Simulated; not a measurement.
# Ge2BaAl2, r2SCAN: a self-consistent calculation at fixed positions

Program: an electronic-structure code (development build), plane waves with its own PAW datasets. The cell is strained, with displaced atoms. It was generated, and needn't be a real material.

## Input

Lengths are in Å, energies in eV and positions fractional. Keys for the starting density, mixing and convergence are left out.

```yaml
crystal:
  lattice:
    - [0.013235, 4.072242, 0.034578]
    - [4.067075, 0.013235, -0.004948]
    - [2.048107, 1.987162, -6.55676]
  atoms:
    - { symbol: Ge, position: [0.384428, 0.371428, 0.26667] }
    - { symbol: Ge, position: [0.653926, 0.668027, 0.696782] }
    - { symbol: Ba, position: [0.051183, 0.975989, 0.964784] }
    - { symbol: Al, position: [0.811743, 0.28768, 0.497164] }
    - { symbol: Al, position: [0.207549, 0.675625, 0.481973] }
kpoints:
  mp_grid: { grid: [5, 5, 3], shift: [0.5, 0.0, 0.5] }
magnetization:
  spin_polarized: false
scf:
  occupations: { method: fermi_dirac }
  lower_state_search: "off"
hamiltonian:
  pseudopotentials: { kind: paw }
  xc: r2scan
basis:
  ecutwfc: 500
```

## Result

- Free energy: -15651.6584 eV per cell, -3130.3317 eV per atom (its zero depends on the PAW datasets)
- Energy extrapolated to zero smearing: -15651.6422 eV per cell
- Valence electrons: 44
- k-points at the start of the run: 38
- Spin: not polarised

Electrons near each atom are the smooth valence density's integral over a sphere (radii in Å: Ge 1.40, Ba 1.40, Al 1.40). The spheres may overlap, only waves up to 11 Å⁻¹ are summed, and the values aren't ionic charges.

| Atom | Electrons |
|---|---|
| Ge 1 | 13.28 |
| Ge 2 | 13.35 |
| Ba 3 | 7.39 |
| Al 4 | 2.51 |
| Al 5 | 2.57 |

Long-wave Fourier components of the smooth valence density, as the integral over the cell of the density times exp(-iG·r), in electrons:

| h k l | d, Å | Re | Im |
|---|---|---|---|
| 0 0 1 | 6.571 | -2.37 | 0.75 |
| 1 0 0 | 3.908 | -9.16 | 0.12 |
| 0 1 1 | 3.888 | -9.00 | 2.13 |
| 0 1 0 | 3.882 | -9.08 | 2.33 |
| 1 0 1 | 3.871 | -8.99 | -0.43 |
| 0 0 2 | 3.285 | -13.2 | -2.32 |
| 1 0 -1 | 3.008 | 19.3 | -5.72 |
| 0 1 2 | 2.984 | 19.4 | 3.51 |
| 0 1 -1 | 2.977 | 20.9 | -4.40 |
| 1 0 2 | 2.958 | 21.4 | 2.36 |
| 1 1 1 | 2.887 | 21.6 | -2.40 |
| 1 -1 0 | 2.868 | 20.9 | -1.17 |
| 1 1 0 | 2.653 | -0.72 | 0.47 |
| 1 -1 -1 | 2.642 | 0.05 | -1.53 |

This state isn't known to be the ground state.
